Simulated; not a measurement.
# Li4Ag2In2, a composed functional: a self-consistent calculation at fixed positions

Program: an electronic-structure code (development build), plane waves with its own PAW datasets. The cell is strained, with displaced atoms. It was generated, and needn't be a real material.

## Input

Lengths are in Å, energies in eV and positions fractional. Keys for the starting density, mixing and convergence are left out.

```yaml
crystal:
  lattice:
    - [-3.227207, 6.458995, 3.239973]
    - [3.195852, -0.01885, 3.246318]
    - [3.186221, 3.213614, -0.009219]
  atoms:
    - { symbol: Li, position: [0.13345, 0.360384, 0.285283] }
    - { symbol: Li, position: [0.631286, 0.829408, 0.344582] }
    - { symbol: Ag, position: [0.349252, 0.139796, 0.7474] }
    - { symbol: Ag, position: [0.894613, 0.619909, 0.750362] }
    - { symbol: In, position: [0.010447, 0.029149, 0.953776] }
    - { symbol: In, position: [0.50536, 0.536334, 0.017806] }
    - { symbol: Li, position: [0.2777, 0.735676, 0.514927] }
    - { symbol: Li, position: [0.782337, 0.249018, 0.542772] }
kpoints:
  mp_grid: { grid: [3, 5, 5], shift: [0.5, 0.0, 0.5] }
magnetization:
  spin_polarized: false
scf:
  occupations: { method: fermi_dirac }
  lower_state_search: "off"
hamiltonian:
  pseudopotentials: { kind: paw }
  xc: { exchange: slater, correlation: pbe }
basis:
  ecutwfc: 420
```

## Result

- Free energy: -26411.5610 eV per cell, -3301.4451 eV per atom (its zero depends on the PAW datasets)
- Energy extrapolated to zero smearing: -26411.5272 eV per cell
- Valence electrons: 76
- k-points at the start of the run: 38
- Spin: not polarised

Electrons near each atom are the smooth valence density's integral over a sphere (radii in Å: Li 1.40, Ag 1.40, In 1.40). The spheres may overlap, only waves up to 11 Å⁻¹ are summed, and the values aren't ionic charges.

| Atom | Electrons |
|---|---|
| Li 1 | 2.86 |
| Li 2 | 2.79 |
| Ag 3 | 18.18 |
| Ag 4 | 18.14 |
| In 5 | 11.67 |
| In 6 | 11.52 |
| Li 7 | 2.86 |
| Li 8 | 2.77 |

Long-wave Fourier components of the smooth valence density, as the integral over the cell of the density times exp(-iG·r), in electrons:

| h k l | d, Å | Re | Im |
|---|---|---|---|
| 1 0 0 | 7.462 | 3.67 | -3.91 |
| 0 1 0 | 3.916 | -1.80 | -0.64 |
| 1 0 1 | 3.887 | 2.76 | 6.05 |
| 0 1 1 | 3.855 | 1.77 | 2.60 |
| 1 -1 0 | 3.736 | 15.9 | -20.4 |
| 2 0 0 | 3.731 | 12.4 | 23.2 |
| 0 0 1 | 3.721 | 11.4 | 27.4 |
| 1 1 1 | 3.707 | 14.2 | -26.1 |
| 1 1 0 | 3.249 | -10.9 | -4.89 |
| 2 0 1 | 3.226 | -9.57 | -1.54 |
| 1 -1 -1 | 3.199 | -10.3 | -0.95 |
| 2 -1 0 | 2.962 | -5.60 | -6.96 |
| 2 1 1 | 2.959 | -4.01 | -0.79 |
| 1 0 -1 | 2.959 | -1.81 | -5.80 |

This state isn't known to be the ground state.
